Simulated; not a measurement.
# Dy2Sb4Ag2, PBE: a self-consistent calculation at fixed positions

Program: an electronic-structure code (development build), plane waves with its own PAW datasets. The cell matches entry 1509300 of the Crystallography Open Database, at 1.046 times its volume per atom.

## Input

Lengths are in Å, energies in eV and positions fractional. Keys for the starting density, mixing and convergence are left out.

```yaml
crystal:
  lattice:
    - [4.330227, 0.0, 0.0]
    - [0.0, 4.330227, 0.0]
    - [0.0, 0.0, 10.612892]
  atoms:
    - { symbol: Dy, position: [0.25, 0.25, 0.2651] }
    - { symbol: Dy, position: [0.75, 0.75, 0.7349] }
    - { symbol: Sb, position: [0.25, 0.25, 0.8148] }
    - { symbol: Sb, position: [0.75, 0.75, 0.1852] }
    - { symbol: Ag, position: [0.75, 0.25, 0.0] }
    - { symbol: Ag, position: [0.25, 0.75, 0.0] }
    - { symbol: Sb, position: [0.75, 0.25, 0.5] }
    - { symbol: Sb, position: [0.25, 0.75, 0.5] }
kpoints:
  mp_grid: { grid: [4, 4, 2], shift: [0.0, 0.0, 0.5] }
magnetization:
  spin_polarized: false
scf:
  occupations: { method: fermi_dirac }
  lower_state_search: "off"
hamiltonian:
  pseudopotentials: { kind: paw }
  xc: pbe
basis:
  ecutwfc: 420
```

## Result

- Free energy: -62327.6596 eV per cell, -7790.9574 eV per atom (its zero depends on the PAW datasets)
- Energy extrapolated to zero smearing: -62326.8862 eV per cell
- Valence electrons: 138
- k-points at the start of the run: 6
- Spin: not polarised

Electrons near each atom are the smooth valence density's integral over a sphere (radii in Å: Dy 1.40, Sb 1.40, Ag 1.40). The spheres may overlap, only waves up to 11 Å⁻¹ are summed, and the values aren't ionic charges.

| Atom | Electrons |
|---|---|
| Dy 1 | 17.88 |
| Dy 2 | 17.88 |
| Sb 3 | 13.17 |
| Sb 4 | 13.17 |
| Ag 5 | 18.04 |
| Ag 6 | 18.04 |
| Sb 7 | 13.11 |
| Sb 8 | 13.11 |

Long-wave Fourier components of the smooth valence density, as its integral over the cell times exp(-iG·r), in electrons:

| h k l | d, Å | Re | Im |
|---|---|---|---|
| 0 0 1 | 10.613 | 15.8 | 0.00 |
| 0 0 2 | 5.306 | 7.66 | 0.00 |
| 0 1 1 | 4.009 | -9.86 | 0.00 |
| 0 1 -1 | 4.009 | 9.86 | 0.00 |
| 1 0 1 | 4.009 | -9.86 | 0.00 |
| 1 0 -1 | 4.009 | 9.86 | 0.00 |
| 0 0 3 | 3.538 | -2.91 | 0.00 |
| 0 1 2 | 3.355 | 19.3 | 0.00 |
| 0 1 -2 | 3.355 | -19.3 | 0.00 |
| 1 0 2 | 3.355 | 19.3 | 0.00 |
| 1 0 -2 | 3.355 | -19.3 | 0.00 |
| 1 1 0 | 3.062 | 0.08 | 0.00 |
| 1 -1 0 | 3.062 | -0.08 | 0.00 |
| 1 1 1 | 2.942 | 2.89 | 0.00 |

This state isn't known to be the ground state.
